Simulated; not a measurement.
# BrBi2LaO4, a composed functional: a self-consistent calculation at fixed positions

Program: an electronic-structure code (development build), plane waves with its own PAW datasets. The cell is a crystal's, with a point defect. It was generated, and needn't be a real material.

## Input

Lengths are in Å, energies in eV and positions fractional. Keys for the starting density, mixing and convergence are left out.

```yaml
crystal:
  lattice:
    - [3.769526, -0.108909, -0.051042]
    - [-0.108909, 3.917359, -0.010402]
    - [-0.120094, -0.024474, 9.319762]
  atoms:
    - { symbol: Br, position: [0.000354, 0.981668, 0.515119] }
    - { symbol: Bi, position: [0.501287, 0.468725, 0.73039] }
    - { symbol: Bi, position: [0.483935, 0.496808, 0.264911] }
    - { symbol: La, position: [0.977352, 0.051714, 0.006991] }
    - { symbol: O, position: [0.506064, 0.96989, 0.827037] }
    - { symbol: O, position: [0.051338, 0.519592, 0.852798] }
    - { symbol: O, position: [0.553103, 0.01847, 0.145117] }
    - { symbol: O, position: [0.022499, 0.475449, 0.156442] }
kpoints:
  mp_grid: { grid: [5, 5, 2], shift: [0.0, 0.5, 0.0] }
magnetization:
  spin_polarized: false
scf:
  occupations: { method: gaussian, width: 0.0371 }
  lower_state_search: "off"
hamiltonian:
  pseudopotentials: { kind: paw }
  xc: { exchange: pbe, correlation: lyp }
total_charge: -1
basis:
  ecutwfc: 420
```

## Result

- Free energy: -36051.8762 eV per cell, -4506.4845 eV per atom (its zero depends on the PAW datasets)
- Energy extrapolated to zero smearing: -36051.8751 eV per cell
- Valence electrons: 73
- k-points at the start of the run: 26
- Spin: not polarised

Electrons near each atom are the smooth valence density's integral over a sphere (radii in Å: Br 1.40, Bi 1.40, La 1.40, O 0.95). The spheres may overlap, only waves up to 11 Å⁻¹ are summed, and the values aren't ionic charges.

| Atom | Electrons |
|---|---|
| Br 1 | 6.18 |
| Bi 2 | 13.00 |
| Bi 3 | 13.06 |
| La 4 | 8.68 |
| O 5 | 5.79 |
| O 6 | 5.78 |
| O 7 | 5.83 |
| O 8 | 5.88 |

Long-wave Fourier components of the smooth valence density, as its integral over the cell times exp(-iG·r), in electrons:

| h k l | d, Å | Re | Im |
|---|---|---|---|
| 0 0 1 | 9.317 | 13.4 | 0.53 |
| 0 0 2 | 4.659 | -17.6 | -2.72 |
| 0 1 0 | 3.913 | -9.77 | -3.30 |
| 1 0 0 | 3.764 | -9.55 | -0.53 |
| 0 1 -1 | 3.616 | 3.93 | -2.87 |
| 0 1 1 | 3.599 | 2.09 | -0.89 |
| 1 0 -1 | 3.523 | 3.08 | 1.42 |
| 1 0 1 | 3.458 | 4.71 | -0.33 |
| 0 0 3 | 3.106 | -11.2 | -1.11 |
| 0 1 -2 | 3.006 | 24.1 | 1.72 |
| 0 1 2 | 2.987 | 18.3 | -0.90 |
| 1 0 -2 | 2.967 | 20.4 | 1.33 |
| 1 0 2 | 2.890 | 24.2 | 1.32 |
| 1 -1 0 | 2.793 | 3.30 | 4.46 |

This state isn't known to be the ground state.
